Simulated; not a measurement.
# Sb2B4N8F2, a composed functional: a self-consistent calculation at fixed positions

Program: an electronic-structure code (development build), plane waves with its own PAW datasets. The cell is a known structure type with other elements put in, then strained and with its atoms displaced. It was generated, and needn't be a real material.

## Input

Lengths are in Å, energies in eV and positions fractional. Keys for the starting density, mixing and convergence are left out.

```yaml
crystal:
  lattice:
    - [4.292403, 0.002293, -0.018386]
    - [-1.591702, 6.013044, 0.05893]
    - [-0.647837, -0.463057, 6.90368]
  atoms:
    - { symbol: Sb, position: [0.363891, 0.60273, 0.293331] }
    - { symbol: Sb, position: [0.629156, 0.405052, 0.705452] }
    - { symbol: B, position: [0.024304, 0.954497, 0.292003] }
    - { symbol: B, position: [0.968606, 0.057733, 0.707853] }
    - { symbol: "N", position: [0.336503, 0.965347, 0.293385] }
    - { symbol: "N", position: [0.640138, 0.033781, 0.706152] }
    - { symbol: F, position: [0.555768, 0.256174, 0.091814] }
    - { symbol: F, position: [0.464088, 0.755199, 0.900451] }
    - { symbol: "N", position: [0.825367, 0.743469, 0.279795] }
    - { symbol: "N", position: [0.172541, 0.262453, 0.716388] }
    - { symbol: B, position: [0.611981, 0.173986, 0.275132] }
    - { symbol: B, position: [0.385336, 0.827024, 0.717692] }
    - { symbol: "N", position: [0.575391, 0.332804, 0.419962] }
    - { symbol: "N", position: [0.426606, 0.655511, 0.578485] }
    - { symbol: "N", position: [0.90654, 0.124512, 0.29633] }
    - { symbol: "N", position: [0.090701, 0.867095, 0.710923] }
kpoints:
  mp_grid: { grid: [4, 3, 3], shift: [0.0, 0.0, 0.5] }
magnetization:
  spin_polarized: false
scf:
  occupations: { method: fermi_dirac }
  lower_state_search: "off"
hamiltonian:
  pseudopotentials: { kind: paw }
  xc: { exchange: r2scan, correlation: pbesol }
basis:
  ecutwfc: 500
```

## Result

- Free energy: -18347.9518 eV per cell, -1146.7470 eV per atom (its zero depends on the PAW datasets)
- Energy extrapolated to zero smearing: -18347.7714 eV per cell
- Valence electrons: 96
- k-points at the start of the run: 19
- Spin: not polarised

Electrons near each atom are the smooth valence density's integral over a sphere (radii in Å: Sb 1.40, B 1.15, N 1.02, F 0.96). The spheres may overlap, only waves up to 11 Å⁻¹ are summed, and the values aren't ionic charges.

| Atom | Electrons |
|---|---|
| Sb 1 | 13.29 |
| Sb 2 | 13.33 |
| B 3 | 5.68 |
| B 4 | 5.11 |
| N 5 | 5.25 |
| N 6 | 5.23 |
| F 7 | 6.87 |
| F 8 | 6.88 |
| N 9 | 5.07 |
| N 10 | 5.12 |
| B 11 | 5.50 |
| B 12 | 5.71 |
| N 13 | 5.07 |
| N 14 | 5.10 |
| N 15 | 5.36 |
| N 16 | 5.22 |

Long-wave Fourier components of the smooth valence density, as its integral over the cell times exp(-iG·r), in electrons:

| h k l | d, Å | Re | Im |
|---|---|---|---|
| 0 0 1 | 6.905 | -13.3 | 0.21 |
| 0 1 0 | 6.004 | -3.95 | 0.35 |
| 0 1 -1 | 4.667 | -0.09 | 0.51 |
| 0 1 1 | 4.405 | 7.82 | -0.44 |
| 1 0 0 | 4.125 | -26.7 | 0.25 |
| 1 -1 0 | 3.907 | 2.04 | 0.08 |
| 1 0 -1 | 3.725 | 3.31 | 1.70 |
| 1 -1 -1 | 3.500 | -8.92 | -0.66 |
| 0 0 2 | 3.452 | -33.4 | 0.09 |
| 1 0 1 | 3.382 | -5.47 | -0.24 |
| 1 -1 1 | 3.309 | 0.19 | 0.16 |
| 0 1 -2 | 3.071 | 8.84 | -2.09 |
| 1 1 0 | 3.050 | 27.1 | -0.12 |
| 0 2 0 | 3.002 | -8.59 | 0.39 |

This state isn't known to be the ground state.
